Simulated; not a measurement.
# Bi8O8Cl8, r2SCAN: a self-consistent calculation at fixed positions

Program: an electronic-structure code (development build), plane waves with its own PAW datasets. The cell is strained, with displaced atoms. It was generated, and needn't be a real material.

## Input

Lengths are in Å, energies in eV and positions fractional. Keys for the starting density, mixing and convergence are left out.

```yaml
crystal:
  lattice:
    - [7.641457, -0.125955, 0.11358]
    - [-0.125955, 7.690288, -0.040112]
    - [3.928323, -0.100976, 7.296109]
  atoms:
    - { symbol: Bi, position: [0.446527, 0.254676, 0.144353] }
    - { symbol: Bi, position: [0.421262, 0.759478, 0.164989] }
    - { symbol: Bi, position: [0.908662, 0.248568, 0.16651] }
    - { symbol: Bi, position: [0.901055, 0.752811, 0.184376] }
    - { symbol: Bi, position: [0.330961, 0.952118, 0.822371] }
    - { symbol: Bi, position: [0.287251, 0.542692, 0.875112] }
    - { symbol: Bi, position: [0.831905, 0.006842, 0.835885] }
    - { symbol: Bi, position: [0.8678, 0.485885, 0.841161] }
    - { symbol: O, position: [0.98282, 0.980424, 0.993657] }
    - { symbol: O, position: [0.035232, 0.516523, 0.989675] }
    - { symbol: O, position: [0.530089, 0.005508, 0.993414] }
    - { symbol: O, position: [0.526278, 0.495215, 0.012333] }
    - { symbol: O, position: [0.254357, 0.247296, 0.00412] }
    - { symbol: O, position: [0.263071, 0.773316, 0.985839] }
    - { symbol: O, position: [0.737237, 0.267783, 0.002683] }
    - { symbol: O, position: [0.731424, 0.728857, 0.979421] }
    - { symbol: Cl, position: [0.149423, 0.236812, 0.670099] }
    - { symbol: Cl, position: [0.206259, 0.76295, 0.650059] }
    - { symbol: Cl, position: [0.686538, 0.195811, 0.642723] }
    - { symbol: Cl, position: [0.656645, 0.745703, 0.646103] }
    - { symbol: Cl, position: [0.021026, 0.962838, 0.360952] }
    - { symbol: Cl, position: [0.079493, 0.482572, 0.363666] }
    - { symbol: Cl, position: [0.573883, 0.978502, 0.351459] }
    - { symbol: Cl, position: [0.585795, 0.527561, 0.316043] }
kpoints:
  mp_grid: { grid: [3, 3, 3], shift: [0.5, 0.0, 0.5] }
magnetization:
  spin_polarized: false
scf:
  occupations: { method: fermi_dirac }
  lower_state_search: "off"
hamiltonian:
  pseudopotentials: { kind: paw }
  xc: r2scan
basis:
  ecutwfc: 500
```

## Result

- Free energy: -112506.1609 eV per cell, -4687.7567 eV per atom (its zero depends on the PAW datasets)
- Energy extrapolated to zero smearing: -112506.1609 eV per cell
- Valence electrons: 224
- k-points at the start of the run: 14
- Spin: not polarised

Electrons near each atom are the smooth valence density's integral over a sphere (radii in Å: Bi 1.40, O 0.95, Cl 1.28). The spheres may overlap, only waves up to 11 Å⁻¹ are summed, and the values aren't ionic charges.

| Atom | Electrons |
|---|---|
| Bi 1 | 13.08 |
| Bi 2 | 12.72 |
| Bi 3 | 12.54 |
| Bi 4 | 12.67 |
| Bi 5 | 13.13 |
| Bi 6 | 13.80 |
| Bi 7 | 12.90 |
| Bi 8 | 12.87 |
| O 9 | 5.76 |
| O 10 | 6.14 |
| O 11 | 5.83 |
| O 12 | 5.76 |
| O 13 | 5.64 |
| O 14 | 6.06 |
| O 15 | 5.93 |
| O 16 | 5.77 |
| Cl 17 | 6.29 |
| Cl 18 | 6.34 |
| Cl 19 | 6.26 |
| Cl 20 | 6.29 |
| Cl 21 | 6.27 |
| Cl 22 | 6.22 |
| Cl 23 | 6.26 |
| Cl 24 | 6.31 |

Long-wave Fourier components of the smooth valence density, as its integral over the cell times exp(-iG·r), in electrons:

| h k l | d, Å | Re | Im |
|---|---|---|---|
| 0 1 0 | 7.687 | 3.08 | 9.41 |
| 0 0 1 | 7.237 | 71.8 | 0.09 |
| 1 0 1 | 6.837 | 4.54 | 4.28 |
| 1 0 0 | 6.673 | 1.76 | 4.46 |
| 0 1 -1 | 5.295 | -4.08 | -5.72 |
| 0 1 1 | 5.244 | -7.84 | 4.22 |
| 1 -1 1 | 5.197 | -9.77 | -12.2 |
| 1 -1 0 | 5.100 | -12.6 | 10.0 |
| 1 1 1 | 5.025 | 7.90 | 2.53 |
| 1 1 0 | 4.980 | 3.62 | -0.49 |
| 1 0 2 | 4.134 | -1.81 | 7.37 |
| 1 0 -1 | 4.025 | -9.38 | -6.59 |
| 0 2 0 | 3.843 | -2.70 | 4.01 |
| 2 0 1 | 3.818 | 0.62 | -8.74 |

This state isn't known to be the ground state.
